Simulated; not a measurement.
# Sc2Ge2Nd2, a composed functional: a self-consistent calculation at fixed positions

Program: an electronic-structure code (development build), plane waves with its own PAW datasets. The cell is a known structure type with other elements put in, at an estimated volume. It was generated, and needn't be a real material.

## Input

Lengths are in Å, energies in eV and positions fractional. Keys for the starting density, mixing and convergence are left out.

```yaml
crystal:
  lattice:
    - [4.225773, 0.0, 0.0]
    - [0.0, 4.225773, 0.0]
    - [0.0, 0.0, 8.056729]
  atoms:
    - { symbol: Sc, position: [0.75, 0.25, 0.0] }
    - { symbol: Sc, position: [0.25, 0.75, 0.0] }
    - { symbol: Ge, position: [0.25, 0.25, 0.225] }
    - { symbol: Ge, position: [0.75, 0.75, 0.775] }
    - { symbol: Nd, position: [0.25, 0.25, 0.652] }
    - { symbol: Nd, position: [0.75, 0.75, 0.348] }
kpoints:
  mp_grid: { grid: [4, 4, 3], shift: [0.0, 0.0, 0.5] }
magnetization:
  spin_polarized: false
scf:
  occupations: { method: fermi_dirac }
  lower_state_search: standard
hamiltonian:
  pseudopotentials: { kind: paw }
  xc: { exchange: r2scan, correlation: pbesol }
basis:
  ecutwfc: 500
```

## Result

- Free energy: -27614.7859 eV per cell, -4602.4643 eV per atom (its zero depends on the PAW datasets)
- Energy extrapolated to zero smearing: -27614.3917 eV per cell
- Valence electrons: 78
- k-points at the start of the run: 26 (the crystal's symmetry wasn't imposed)
- Spin: not polarised

Electrons near each atom are the smooth valence density's integral over a sphere (radii in Å: Sc 1.40, Ge 1.40, Nd 1.40). The spheres may overlap, only waves up to 11 Å⁻¹ are summed, and the values aren't ionic charges.

| Atom | Electrons |
|---|---|
| Sc 1 | 9.60 |
| Sc 2 | 9.60 |
| Ge 3 | 13.24 |
| Ge 4 | 13.24 |
| Nd 5 | 11.50 |
| Nd 6 | 11.50 |

Long-wave Fourier components of the smooth valence density, as its integral over the cell times exp(-iG·r), in electrons:

| h k l | d, Å | Re | Im |
|---|---|---|---|
| 0 0 1 | 8.057 | 9.96 | 0.00 |
| 0 0 2 | 4.028 | -12.0 | 0.00 |
| 0 1 1 | 3.742 | -8.10 | 0.00 |
| 0 1 -1 | 3.742 | 8.10 | 0.00 |
| 1 0 1 | 3.742 | -8.08 | 0.00 |
| 1 0 -1 | 3.742 | 8.11 | 0.00 |
| 1 1 0 | 2.988 | -20.1 | 0.00 |
| 1 -1 0 | 2.988 | 20.1 | 0.00 |
| 0 1 2 | 2.916 | -17.7 | 0.00 |
| 0 1 -2 | 2.916 | 17.7 | 0.00 |
| 1 0 2 | 2.916 | -17.7 | 0.00 |
| 1 0 -2 | 2.916 | 17.7 | 0.00 |
| 1 1 1 | 2.802 | 15.8 | 0.00 |
| 1 1 -1 | 2.802 | 15.8 | 0.00 |

This state isn't known to be the ground state.
